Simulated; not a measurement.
# HoRu2Si2, PBE: a self-consistent calculation at fixed positions

Program: an electronic-structure code (development build), plane waves with its own PAW datasets. The cell is a known structure type with other elements put in, then strained and with its atoms displaced. It was generated, and needn't be a real material.

## Input

Lengths are in Å, energies in eV and positions fractional. Keys for the starting density, mixing and convergence are left out.

```yaml
crystal:
  lattice:
    - [0.11563, 4.306529, 0.197083]
    - [4.021766, 0.11563, -0.148925]
    - [2.244295, 1.9787, -5.231581]
  atoms:
    - { symbol: Ho, position: [0.976758, 0.969021, 0.042712] }
    - { symbol: Ru, position: [0.744421, 0.227495, 0.524817] }
    - { symbol: Ru, position: [0.239911, 0.761115, 0.522939] }
    - { symbol: Si, position: [0.321741, 0.41239, 0.232835] }
    - { symbol: Si, position: [0.582437, 0.560389, 0.810385] }
kpoints:
  mp_grid: { grid: [5, 5, 4], shift: [0.5, 0.5, 0.5] }
magnetization:
  spin_polarized: false
scf:
  occupations: { method: fermi_dirac }
  lower_state_search: "off"
hamiltonian:
  pseudopotentials: { kind: paw }
  xc: pbe
basis:
  ecutwfc: 420
```

## Result

- Free energy: -24348.1937 eV per cell, -4869.6387 eV per atom (its zero depends on the PAW datasets)
- Energy extrapolated to zero smearing: -24347.7961 eV per cell
- Valence electrons: 61
- k-points at the start of the run: 50
- Spin: not polarised

Electrons near each atom are the smooth valence density's integral over a sphere (radii in Å: Ho 1.40, Ru 1.40, Si 1.40). The spheres may overlap, only waves up to 11 Å⁻¹ are summed, and the values aren't ionic charges.

| Atom | Electrons |
|---|---|
| Ho 1 | 18.96 |
| Ru 2 | 15.09 |
| Ru 3 | 15.09 |
| Si 4 | 3.70 |
| Si 5 | 3.64 |

Long-wave Fourier components of the smooth valence density, as its integral over the cell times exp(-iG·r), in electrons:

| h k l | d, Å | Re | Im |
|---|---|---|---|
| 0 0 1 | 5.229 | -8.24 | -0.86 |
| 1 0 0 | 4.103 | 13.7 | 1.52 |
| 1 0 1 | 3.844 | 11.9 | -2.42 |
| 0 1 1 | 3.840 | 10.9 | -0.75 |
| 0 1 0 | 3.654 | 14.4 | 2.80 |
| 1 1 1 | 3.021 | -3.56 | 2.84 |
| 1 -1 0 | 2.844 | -3.53 | -0.50 |
| 1 0 -1 | 2.837 | 12.7 | 5.64 |
| 0 1 2 | 2.733 | 14.4 | -4.84 |
| 1 -1 -1 | 2.628 | 28.3 | 5.32 |
| 1 1 0 | 2.627 | 28.6 | 5.65 |
| 0 0 2 | 2.614 | 25.3 | -10.9 |
| 1 1 2 | 2.605 | 28.5 | -5.92 |
| 1 0 2 | 2.590 | 11.9 | -4.71 |

This state isn't known to be the ground state.
